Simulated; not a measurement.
# S4Ce2Cs2, a composed functional: a self-consistent calculation at fixed positions

Program: an electronic-structure code (development build), plane waves with its own PAW datasets. The cell is a known structure type with other elements put in, at an estimated volume. It was generated, and needn't be a real material.

## Input

Lengths are in Å, energies in eV and positions fractional. Keys for the starting density, mixing and convergence are left out.

```yaml
crystal:
  lattice:
    - [2.189513, 1.264118, 7.50492]
    - [6.568539, -1.264118, -7.50492]
    - [2.189513, -3.792353, 0.0]
  atoms:
    - { symbol: S, position: [0.47436, 0.76282, 0.23718] }
    - { symbol: S, position: [0.97436, 0.26282, 0.23718] }
    - { symbol: S, position: [0.02564, 0.73718, 0.76282] }
    - { symbol: S, position: [0.52564, 0.23718, 0.76282] }
    - { symbol: Ce, position: [0.0, 0.5, 0.5], spin: 1.0 }
    - { symbol: Ce, position: [0.5, 0.0, 0.5], spin: 1.0 }
    - { symbol: Cs, position: [0.0, 0.0, 0.0] }
    - { symbol: Cs, position: [0.5, 0.5, 0.0] }
kpoints:
  mp_grid: { grid: [3, 3, 5], shift: [0.5, 0.5, 0.5] }
magnetization:
  spin_polarized: true
scf:
  occupations: { method: fermi_dirac }
hamiltonian:
  pseudopotentials: { kind: paw }
  xc: { exchange: pbe, correlation: vwn5 }
basis:
  ecutwfc: 420
```

## Result

- Free energy: -28444.7103 eV per cell, -3555.5888 eV per atom (its zero depends on the PAW datasets)
- Energy extrapolated to zero smearing: -28444.5922 eV per cell
- Valence electrons: 66
- k-points at the start of the run: 23
- Spin: collinear
- Total spin moment of the cell: about 2.0 μB

Electrons near each atom are the smooth valence density's integral over a sphere (radii in Å: S 1.32, Ce 1.40, Cs 1.40). The spheres may overlap, only waves up to 11 Å⁻¹ are summed, and the values aren't ionic charges. The spin moments are the program's own, from other spheres that don't overlap.

| Atom | Electrons | Spin moment, μB |
|---|---|---|
| S 1 | 5.39 | -0.02 |
| S 2 | 5.39 | -0.02 |
| S 3 | 5.39 | -0.02 |
| S 4 | 5.39 | -0.02 |
| Ce 5 | 9.23 | 1.00 |
| Ce 6 | 9.23 | 1.00 |
| Cs 7 | 6.76 | 0.00 |
| Cs 8 | 6.76 | 0.00 |

Long-wave Fourier components of the smooth valence density, as its integral over the cell times exp(-iG·r), in electrons:

| h k l | d, Å | Re | Im |
|---|---|---|---|
| 1 -1 0 | 7.505 | -10.4 | 0.00 |
| 2 -2 0 | 3.752 | 8.06 | 0.00 |
| 0 0 1 | 3.740 | -2.46 | 0.00 |
| 0 2 1 | 3.740 | -2.46 | 0.00 |
| 1 1 0 | 3.740 | -2.46 | 0.00 |
| 1 1 1 | 3.594 | 6.03 | 0.00 |
| 1 -1 -1 | 3.594 | 6.03 | 0.00 |
| 0 2 0 | 3.594 | 6.03 | 0.00 |
| 1 -3 -1 | 3.145 | 28.0 | 0.00 |
| 1 -1 1 | 3.145 | 28.0 | 0.00 |
| 2 0 0 | 3.145 | 28.0 | 0.00 |
| 2 0 1 | 2.901 | 0.90 | 0.00 |
| 2 -2 -1 | 2.901 | 0.90 | 0.00 |
| 1 -3 0 | 2.901 | 0.90 | 0.00 |

This state isn't known to be the ground state. An open f shell has many self-consistent states, and a run often ends in a higher one.
